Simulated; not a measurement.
# Br6Cs2Pt, r2SCAN: a self-consistent calculation at fixed positions

Program: an electronic-structure code (development build), plane waves with its own PAW datasets. The cell is a known structure type with other elements put in, then strained and with its atoms displaced. It was generated, and needn't be a real material.

## Input

Lengths are in Å, energies in eV and positions fractional. Keys for the starting density, mixing and convergence are left out.

```yaml
crystal:
  lattice:
    - [-0.022345, 5.435184, 5.343959]
    - [5.364337, 0.016952, 5.304661]
    - [5.304638, 5.336187, 0.076651]
  atoms:
    - { symbol: Br, position: [0.758119, 0.234003, 0.240974] }
    - { symbol: Br, position: [0.230533, 0.764708, 0.242323] }
    - { symbol: Br, position: [0.23852, 0.774399, 0.756385] }
    - { symbol: Br, position: [0.76828, 0.234766, 0.758015] }
    - { symbol: Br, position: [0.232605, 0.241316, 0.760711] }
    - { symbol: Br, position: [0.776542, 0.760044, 0.234772] }
    - { symbol: Cs, position: [0.249525, 0.247057, 0.253923] }
    - { symbol: Cs, position: [0.751532, 0.749906, 0.74515] }
    - { symbol: Pt, position: [0.011495, 0.993359, 0.997211] }
kpoints:
  mp_grid: { grid: [3, 3, 3], shift: [0.5, 0.0, 0.5] }
magnetization:
  spin_polarized: false
scf:
  occupations: { method: fermi_dirac }
  lower_state_search: "off"
hamiltonian:
  pseudopotentials: { kind: paw }
  xc: r2scan
basis:
  ecutwfc: 500
```

## Result

- Free energy: -40676.7855 eV per cell, -4519.6428 eV per atom (its zero depends on the PAW datasets)
- Energy extrapolated to zero smearing: -40676.7852 eV per cell
- Valence electrons: 78
- k-points at the start of the run: 14
- Spin: not polarised

Electrons near each atom are the smooth valence density's integral over a sphere (radii in Å: Br 1.40, Cs 1.40, Pt 1.40). The spheres may overlap, only waves up to 11 Å⁻¹ are summed, and the values aren't ionic charges.

| Atom | Electrons |
|---|---|
| Br 1 | 6.06 |
| Br 2 | 6.09 |
| Br 3 | 6.11 |
| Br 4 | 6.05 |
| Br 5 | 6.11 |
| Br 6 | 6.11 |
| Cs 7 | 6.68 |
| Cs 8 | 6.68 |
| Pt 9 | 16.93 |

Long-wave Fourier components of the smooth valence density, as its integral over the cell times exp(-iG·r), in electrons:

| h k l | d, Å | Re | Im |
|---|---|---|---|
| 1 0 0 | 6.222 | 19.4 | -1.12 |
| 1 1 1 | 6.189 | 19.3 | -0.24 |
| 0 1 0 | 6.162 | 19.0 | 0.57 |
| 0 0 1 | 6.071 | 17.3 | 0.28 |
| 1 0 1 | 5.376 | 13.5 | -0.81 |
| 0 1 1 | 5.345 | 13.5 | 1.05 |
| 1 1 0 | 5.285 | 13.5 | -0.30 |
| 1 -1 0 | 3.820 | 13.6 | -2.10 |
| 2 1 1 | 3.811 | 13.7 | -0.71 |
| 1 2 1 | 3.772 | 13.6 | 1.03 |
| 1 1 2 | 3.761 | 13.3 | 0.09 |
| 1 0 -1 | 3.744 | 13.3 | -0.85 |
| 0 1 -1 | 3.728 | 13.2 | 0.23 |
| 2 0 1 | 3.266 | 11.4 | -1.52 |

This state isn't known to be the ground state.
